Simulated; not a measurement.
# Eu2O2, PBE +U: a self-consistent calculation at fixed positions

Program: an electronic-structure code (development build), plane waves with its own PAW datasets. The cell matches entry 9008633 of the Crystallography Open Database, at 0.963 times its volume per atom.

## Input

Lengths are in Å, energies in eV and positions fractional. Keys for the starting density, mixing and convergence are left out.

```yaml
crystal:
  lattice:
    - [2.53999446, 2.53999446, 5.07998891]
    - [5.07998891, 2.53999446, 2.53999446]
    - [2.53999446, 5.07998891, 2.53999446]
  atoms:
    - { symbol: Eu, position: [0.0, 0.0, 0.0] }
    - { symbol: Eu, position: [0.5, 0.5, 0.5] }
    - { symbol: O, position: [0.25, 0.25, 0.25] }
    - { symbol: O, position: [0.75, 0.75, 0.75] }
kpoints:
  mp_grid: { grid: [6, 6, 6], shift: [0.0, 0.0, 0.0] }
magnetization:
  spin_polarized: true
scf:
  occupations: { method: fermi_dirac, width: 0.0579 }
hamiltonian:
  pseudopotentials: { kind: paw }
  xc: pbe
  hubbard:
    projectors: all-electron-ortho-atomic
    sites: [{ species: Eu, l: f, u_eff: 7.45 }]
basis:
  ecutwfc: 420
```

## Result

- Free energy: -18672.8563 eV per cell, -4668.2141 eV per atom (its zero depends on the PAW datasets)
- Energy extrapolated to zero smearing: -18672.8562 eV per cell
- Valence electrons: 46
- k-points at the start of the run: 32
- Spin: collinear
- Total spin moment of the cell: about 14.0 μB

Electrons near each atom are the smooth valence density's integral over a sphere (radii in Å: Eu 1.40, O 0.95). The spheres may overlap, only waves up to 11 Å⁻¹ are summed, and the values aren't ionic charges. The spin moments are the program's own, from other spheres that don't overlap.

| Atom | Electrons | Spin moment, μB |
|---|---|---|
| Eu 1 | 14.99 | 6.76 |
| Eu 2 | 14.99 | 6.76 |
| O 3 | 5.64 | -0.08 |
| O 4 | 5.64 | -0.08 |

Long-wave Fourier components of the smooth valence density, as its integral over the cell times exp(-iG·r), in electrons:

| h k l | d, Å | Re | Im |
|---|---|---|---|
| 2 2 2 | 2.933 | 10.3 | 0.00 |
| 0 1 1 | 2.933 | 10.3 | 0.00 |
| 1 0 1 | 2.933 | 10.3 | 0.00 |
| 1 1 0 | 2.933 | 10.3 | 0.00 |
| 1 2 1 | 2.540 | 24.9 | 0.00 |
| 2 1 1 | 2.540 | 24.9 | 0.00 |
| 1 1 2 | 2.540 | 24.9 | 0.00 |
| 2 3 3 | 1.796 | 15.0 | 0.00 |
| 3 2 3 | 1.796 | 15.0 | 0.00 |
| 3 3 2 | 1.796 | 15.0 | 0.00 |
| 0 1 -1 | 1.796 | 15.0 | 0.00 |
| 1 0 -1 | 1.796 | 15.0 | 0.00 |
| 1 -1 0 | 1.796 | 15.0 | 0.00 |
| 3 4 3 | 1.532 | 3.37 | 0.00 |

This state isn't known to be the ground state.
